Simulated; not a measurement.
# EuNbSe3, r2SCAN with spin-orbit coupling: a self-consistent calculation at fixed positions

Program: an electronic-structure code (development build), plane waves with its own PAW datasets. The cell is a known structure type with other elements put in, then strained and with its atoms displaced. It was generated, and needn't be a real material.

## Input

Lengths are in Å, energies in eV and positions fractional. Keys for the starting density, mixing and convergence are left out.

```yaml
crystal:
  lattice:
    - [4.798995, -0.027167, -0.008575]
    - [-0.027167, 4.778003, 0.010444]
    - [-0.008575, 0.010444, 4.71791]
  atoms:
    - { symbol: Eu, position: [0.463127, 0.526978, 0.482166], spin: 7, spin_axis: [0.04297, 0.0876, 0.99523] }
    - { symbol: Nb, position: [0.976326, 0.028377, 0.972732], spin: 1, spin_axis: [0.04297, 0.0876, 0.99523] }
    - { symbol: Se, position: [0.494637, 0.001698, 0.067849] }
    - { symbol: Se, position: [0.037411, 0.520578, 0.004641] }
    - { symbol: Se, position: [0.0092, 0.023646, 0.50627] }
kpoints:
  mp_grid: { grid: [4, 4, 4], shift: [0.0, 0.0, 0.5] }
magnetization:
  noncollinear: true
  spin_orbit: true
scf:
  occupations: { method: fermi_dirac, width: 0.1145 }
hamiltonian:
  pseudopotentials: { kind: paw_fr }
  xc: r2scan
basis:
  ecutwfc: 500
```

## Result

- Free energy: -29749.4040 eV per cell, -5949.8808 eV per atom (its zero depends on the PAW datasets)
- Energy extrapolated to zero smearing: -29749.3357 eV per cell
- Valence electrons: 78
- k-points at the start of the run: 64
- Spin: spinor wavefunctions
- Total spin moment of the cell: about (0.3, 0.6, 6.9) μB

Electrons near each atom are the smooth valence density's integral over a sphere (radii in Å: Eu 1.40, Nb 1.40, Se 1.40). The spheres may overlap, only waves up to 11 Å⁻¹ are summed, and the values aren't ionic charges. The spin moments are the program's own, under a smooth weight round each atom that overlaps its neighbours', so an atom can show some of a neighbour's spin and they needn't add up to the total.

| Atom | Electrons | Spin moment (x, y, z), μB |
|---|---|---|
| Eu 1 | 14.77 | 0.28, 0.57, 6.44 |
| Nb 2 | 11.97 | 0.00, 0.01, 0.06 |
| Se 3 | 15.43 | 0.00, 0.00, -0.01 |
| Se 4 | 15.46 | 0.00, 0.00, -0.01 |
| Se 5 | 15.56 | 0.00, 0.00, -0.01 |

Long-wave Fourier components of the smooth valence density, as its integral over the cell times exp(-iG·r), in electrons:

| h k l | d, Å | Re | Im |
|---|---|---|---|
| 1 0 0 | 4.799 | 10.2 | -5.98 |
| 0 1 0 | 4.778 | 10.3 | 0.07 |
| 0 0 1 | 4.718 | 9.01 | -5.25 |
| 1 -1 0 | 3.405 | 5.36 | 8.55 |
| 1 0 -1 | 3.370 | 7.45 | -6.33 |
| 1 1 0 | 3.367 | 7.01 | 1.99 |
| 0 1 1 | 3.364 | 5.75 | -1.53 |
| 1 0 1 | 3.358 | 6.03 | 8.67 |
| 0 1 -1 | 3.350 | 4.69 | 1.55 |
| 1 -1 -1 | 2.768 | -32.5 | -6.91 |
| 1 -1 1 | 2.754 | -32.6 | 3.27 |
| 1 1 1 | 2.741 | -31.8 | 9.83 |
| 1 1 -1 | 2.740 | -32.1 | -0.18 |
| 2 0 0 | 2.399 | 38.6 | 0.32 |

This state isn't known to be the ground state.
